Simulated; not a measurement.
# Ni9Dy3, r2SCAN: a self-consistent calculation at fixed positions

Program: an electronic-structure code (development build), plane waves with its own PAW datasets. The cell matches entry 2236704 of the Crystallography Open Database, at 0.996 times its volume per atom.

## Input

Lengths are in Å, energies in eV and positions fractional. Keys for the starting density, mixing and convergence are left out.

```yaml
crystal:
  lattice:
    - [2.479233, 1.43138512, 8.11100596]
    - [-2.479233, 1.43138512, 8.11100596]
    - [0.0, -2.86277024, 8.11100596]
  atoms:
    - { symbol: Ni, position: [0.58226, 0.08112, 0.58226] }
    - { symbol: Ni, position: [0.58226, 0.58226, 0.08112] }
    - { symbol: Ni, position: [0.08112, 0.58226, 0.58226] }
    - { symbol: Ni, position: [0.41774, 0.91888, 0.41774] }
    - { symbol: Ni, position: [0.91888, 0.41774, 0.41774] }
    - { symbol: Ni, position: [0.41774, 0.41774, 0.91888] }
    - { symbol: Dy, position: [0.1392, 0.1392, 0.1392] }
    - { symbol: Dy, position: [0.8608, 0.8608, 0.8608] }
    - { symbol: Ni, position: [0.33306, 0.33306, 0.33306] }
    - { symbol: Ni, position: [0.66694, 0.66694, 0.66694] }
    - { symbol: Ni, position: [0.5, 0.5, 0.5] }
    - { symbol: Dy, position: [0.0, 0.0, 0.0] }
kpoints:
  mp_grid: { grid: [4, 4, 4], shift: [0.0, 0.0, 0.0] }
magnetization:
  spin_polarized: false
scf:
  occupations: { method: fermi_dirac, width: 0.025 }
  lower_state_search: standard
hamiltonian:
  pseudopotentials: { kind: paw }
  xc: r2scan
basis:
  ecutwfc: 500
```

## Result

- Free energy: -84451.1464 eV per cell, -7037.5955 eV per atom (its zero depends on the PAW datasets)
- Energy extrapolated to zero smearing: -84451.0848 eV per cell
- Valence electrons: 222
- k-points at the start of the run: 36 (the crystal's symmetry wasn't imposed)
- Spin: not polarised

Electrons near each atom are the smooth valence density's integral over a sphere (radii in Å: Ni 1.38, Dy 1.40). The spheres may overlap, only waves up to 11 Å⁻¹ are summed, and the values aren't ionic charges.

| Atom | Electrons |
|---|---|
| Ni 1 | 17.88 |
| Ni 2 | 17.88 |
| Ni 3 | 17.88 |
| Ni 4 | 17.88 |
| Ni 5 | 17.88 |
| Ni 6 | 17.88 |
| Dy 7 | 17.94 |
| Dy 8 | 17.94 |
| Ni 9 | 17.81 |
| Ni 10 | 17.81 |
| Ni 11 | 17.86 |
| Dy 12 | 17.84 |

Long-wave Fourier components of the smooth valence density, as its integral over the cell times exp(-iG·r), in electrons:

| h k l | d, Å | Re | Im |
|---|---|---|---|
| 1 1 1 | 8.111 | 6.44 | 0.00 |
| 0 1 0 | 4.229 | -22.8 | 0.00 |
| 1 0 0 | 4.229 | -22.8 | 0.00 |
| 0 0 1 | 4.229 | -22.8 | 0.00 |
| 2 2 2 | 4.056 | -15.4 | 0.00 |
| 0 1 1 | 4.049 | -6.48 | 0.00 |
| 1 0 1 | 4.049 | -6.48 | 0.00 |
| 1 1 0 | 4.049 | -6.48 | 0.00 |
| 1 2 1 | 3.508 | 1.94 | 0.00 |
| 2 1 1 | 3.508 | 1.94 | 0.00 |
| 1 1 2 | 3.508 | 1.94 | 0.00 |
| 1 2 2 | 3.220 | -0.38 | 0.00 |
| 2 1 2 | 3.220 | -0.38 | 0.00 |
| 2 2 1 | 3.220 | -0.38 | 0.00 |

This state isn't known to be the ground state.
